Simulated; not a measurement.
# Fe2Mn4O8, r2SCAN: a self-consistent calculation at fixed positions

Program: an electronic-structure code (development build), plane waves with its own PAW datasets. The cell is a known structure type with other elements put in, then strained and with its atoms displaced. It was generated, and needn't be a real material.

## Input

Lengths are in Å, energies in eV and positions fractional. Keys for the starting density, mixing and convergence are left out.

```yaml
crystal:
  lattice:
    - [0.10298, 5.363887, -0.077307]
    - [5.422976, 0.10298, 0.079083]
    - [2.699153, 2.795824, -4.500882]
  atoms:
    - { symbol: Fe, position: [0.032796, 0.056245, 0.92799] }
    - { symbol: Fe, position: [0.732349, 0.236625, 0.539087] }
    - { symbol: Mn, position: [0.85633, 0.633433, 0.759199] }
    - { symbol: Mn, position: [0.337933, 0.601938, 0.261025] }
    - { symbol: Mn, position: [0.367798, 0.633684, 0.747416] }
    - { symbol: Mn, position: [0.3841, 0.123181, 0.236707] }
    - { symbol: O, position: [0.624339, 0.401536, 0.25378] }
    - { symbol: O, position: [0.145799, 0.416179, 0.755405] }
    - { symbol: O, position: [0.116452, 0.377748, 0.313574] }
    - { symbol: O, position: [0.160677, 0.854869, 0.732564] }
    - { symbol: O, position: [0.148375, 0.902446, 0.230181] }
    - { symbol: O, position: [0.588502, 0.396119, 0.761833] }
    - { symbol: O, position: [0.615108, 0.838086, 0.251596] }
    - { symbol: O, position: [0.567493, 0.840933, 0.808865] }
kpoints:
  mp_grid: { grid: [4, 4, 4], shift: [0.0, 0.5, 0.0] }
magnetization:
  spin_polarized: false
scf:
  occupations: { method: fermi_dirac, width: 0.063 }
  lower_state_search: "off"
hamiltonian:
  pseudopotentials: { kind: paw }
  xc: r2scan
basis:
  ecutwfc: 500
```

## Result

- Free energy: -29125.8963 eV per cell, -2080.4212 eV per atom (its zero depends on the PAW datasets)
- Energy extrapolated to zero smearing: -29125.7905 eV per cell
- Valence electrons: 140
- k-points at the start of the run: 32
- Spin: not polarised

Electrons near each atom are the smooth valence density's integral over a sphere (radii in Å: Fe 1.40, Mn 1.40, O 0.95). The spheres may overlap, only waves up to 11 Å⁻¹ are summed, and the values aren't ionic charges.

| Atom | Electrons |
|---|---|
| Fe 1 | 16.72 |
| Fe 2 | 16.99 |
| Mn 3 | 15.38 |
| Mn 4 | 16.88 |
| Mn 5 | 17.55 |
| Mn 6 | 15.34 |
| O 7 | 5.75 |
| O 8 | 5.99 |
| O 9 | 6.05 |
| O 10 | 5.98 |
| O 11 | 5.77 |
| O 12 | 5.92 |
| O 13 | 5.71 |
| O 14 | 5.85 |

Long-wave Fourier components of the smooth valence density, as the integral over the cell of the density times exp(-iG·r), in electrons:

| h k l | d, Å | Re | Im |
|---|---|---|---|
| 0 1 0 | 4.704 | -7.62 | 2.80 |
| 1 0 1 | 4.665 | -7.60 | 5.91 |
| 0 1 1 | 4.582 | -2.08 | -1.29 |
| 1 0 0 | 4.547 | -8.78 | -11.8 |
| 0 0 1 | 4.499 | 0.12 | 9.22 |
| 1 1 1 | 3.886 | 0.32 | 0.00 |
| 1 -1 0 | 3.739 | -0.94 | 1.96 |
| 1 1 0 | 2.941 | 20.7 | -4.64 |
| 1 1 2 | 2.941 | 19.8 | -5.08 |
| 1 -1 1 | 2.935 | 19.8 | 1.14 |
| 1 -1 -1 | 2.819 | 21.9 | -2.79 |
| 0 2 1 | 2.709 | 21.1 | -9.64 |
| 2 0 1 | 2.680 | 19.9 | 2.73 |
| 0 1 -1 | 2.658 | 22.9 | 17.4 |

This state isn't known to be the ground state. Spin polarisation was switched off, and a magnetic state may lie much lower.
